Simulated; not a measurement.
# Cu3NbS4, PBE: a self-consistent calculation at fixed positions

Program: an electronic-structure code (development build), plane waves with its own PAW datasets. The cell matches entry 2206580 of the Crystallography Open Database, at 0.999 times its volume per atom.

## Input

Lengths are in Å, energies in eV and positions fractional. Keys for the starting density, mixing and convergence are left out.

```yaml
crystal:
  lattice:
    - [5.49753, 0.0, 0.0]
    - [0.0, 5.49753, 0.0]
    - [0.0, 0.0, 5.49753]
  atoms:
    - { symbol: Cu, position: [0.5, 0.0, 0.0] }
    - { symbol: Cu, position: [0.0, 0.5, 0.0] }
    - { symbol: Cu, position: [0.0, 0.0, 0.5] }
    - { symbol: Nb, position: [0.0, 0.0, 0.0] }
    - { symbol: S, position: [0.2426, 0.2426, 0.2426] }
    - { symbol: S, position: [0.2426, 0.7574, 0.7574] }
    - { symbol: S, position: [0.7574, 0.7574, 0.2426] }
    - { symbol: S, position: [0.7574, 0.2426, 0.7574] }
kpoints:
  mp_grid: { grid: [4, 4, 4], shift: [0.5, 0.5, 0.5] }
magnetization:
  spin_polarized: false
scf:
  occupations: { method: fermi_dirac }
  lower_state_search: "off"
hamiltonian:
  pseudopotentials: { kind: paw }
  xc: pbe
basis:
  ecutwfc: 420
```

## Result

- Free energy: -28040.9987 eV per cell, -3505.1248 eV per atom (its zero depends on the PAW datasets)
- Energy extrapolated to zero smearing: -28040.9987 eV per cell
- Valence electrons: 94
- k-points at the start of the run: 4
- Spin: not polarised

Electrons near each atom are the smooth valence density's integral over a sphere (radii in Å: Cu 1.40, Nb 1.40, S 1.32). The spheres may overlap, only waves up to 11 Å⁻¹ are summed, and the values aren't ionic charges.

| Atom | Electrons |
|---|---|
| Cu 1 | 18.75 |
| Cu 2 | 18.75 |
| Cu 3 | 18.75 |
| Nb 4 | 11.81 |
| S 5 | 5.46 |
| S 6 | 5.46 |
| S 7 | 5.46 |
| S 8 | 5.46 |

Long-wave Fourier components of the smooth valence density, as its integral over the cell times exp(-iG·r), in electrons:

| h k l | d, Å | Re | Im |
|---|---|---|---|
| 0 0 1 | 5.497 | 28.6 | 0.00 |
| 0 1 0 | 5.497 | 28.6 | 0.00 |
| 1 0 0 | 5.497 | 28.6 | 0.00 |
| 0 1 1 | 3.887 | -7.40 | 0.00 |
| 0 1 -1 | 3.887 | -7.40 | 0.00 |
| 1 0 1 | 3.887 | -7.40 | 0.00 |
| 1 0 -1 | 3.887 | -7.40 | 0.00 |
| 1 1 0 | 3.887 | -7.40 | 0.00 |
| 1 -1 0 | 3.887 | -7.40 | 0.00 |
| 1 1 1 | 3.174 | -37.5 | 11.4 |
| 1 1 -1 | 3.174 | -37.5 | -11.4 |
| 1 -1 1 | 3.174 | -37.5 | -11.4 |
| 1 -1 -1 | 3.174 | -37.5 | 11.4 |
| 0 0 2 | 2.749 | 39.2 | 0.00 |

This state isn't known to be the ground state.
